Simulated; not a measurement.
# HoPb, LDA with spin-orbit coupling: a self-consistent calculation at fixed positions

Program: an electronic-structure code (development build), plane waves with its own PAW datasets. The cell is a known structure type with other elements put in, then strained and with its atoms displaced. It was generated, and needn't be a real material.

## Input

Lengths are in Å, energies in eV and positions fractional. Keys for the starting density, mixing and convergence are left out.

```yaml
crystal:
  lattice:
    - [0.020097, 3.064133, 2.912863]
    - [3.042463, 0.016942, 2.916018]
    - [3.052509, 3.077333, 0.006896]
  atoms:
    - { symbol: Ho, position: [0.045021, 0.955614, 0.019437], spin: 4, spin_axis: [0.70424, 0.70996, 0.00159] }
    - { symbol: Pb, position: [0.476193, 0.498664, 0.52782] }
kpoints:
  mp_grid: { grid: [5, 5, 5], shift: [0.0, 0.5, 0.5] }
magnetization:
  noncollinear: true
  spin_orbit: true
scf:
  occupations: { method: fermi_dirac }
hamiltonian:
  pseudopotentials: { kind: paw_fr }
  xc: lda
basis:
  ecutwfc: 420
```

## Result

- Free energy: -22752.0641 eV per cell, -11376.0320 eV per atom (its zero depends on the PAW datasets)
- Energy extrapolated to zero smearing: -22751.9327 eV per cell
- Valence electrons: 35
- k-points at the start of the run: 125
- Spin: spinor wavefunctions
- Total spin moment of the cell: about (1.2, 1.1, -3.2) μB

Electrons near each atom are the smooth valence density's integral over a sphere (radii in Å: Ho 1.40, Pb 1.40). The spheres may overlap, only waves up to 11 Å⁻¹ are summed, and the values aren't ionic charges. The spin moments are the program's own, under a smooth weight round each atom that overlaps its neighbours', so an atom can show some of a neighbour's spin and they needn't add up to the total.

| Atom | Electrons | Spin moment (x, y, z), μB |
|---|---|---|
| Ho 1 | 18.98 | 1.15, 1.03, -2.99 |
| Pb 2 | 12.39 | 0.00, 0.00, -0.01 |

Long-wave Fourier components of the smooth valence density, as its integral over the cell times exp(-iG·r), in electrons:

| h k l | d, Å | Re | Im |
|---|---|---|---|
| 1 1 1 | 3.482 | 6.01 | -1.72 |
| 0 0 1 | 3.471 | 6.14 | -0.29 |
| 0 1 0 | 3.457 | 5.54 | 4.00 |
| 1 0 0 | 3.452 | 5.62 | -5.42 |
| 1 0 1 | 3.062 | 20.2 | -5.56 |
| 0 1 1 | 3.037 | 20.9 | 0.85 |
| 1 1 0 | 2.911 | 20.3 | 1.09 |
| 1 1 2 | 2.167 | 14.7 | -3.44 |
| 1 -1 0 | 2.146 | 13.3 | -4.75 |
| 2 1 1 | 2.111 | 13.7 | -3.36 |
| 0 1 -1 | 2.108 | 13.7 | 4.73 |
| 1 2 1 | 2.105 | 14.4 | 1.48 |
| 1 0 -1 | 2.098 | 14.1 | -0.14 |
| 2 1 2 | 1.843 | 3.72 | -4.12 |

This state isn't known to be the ground state. An open f shell has many self-consistent states, and a run often ends in a higher one.
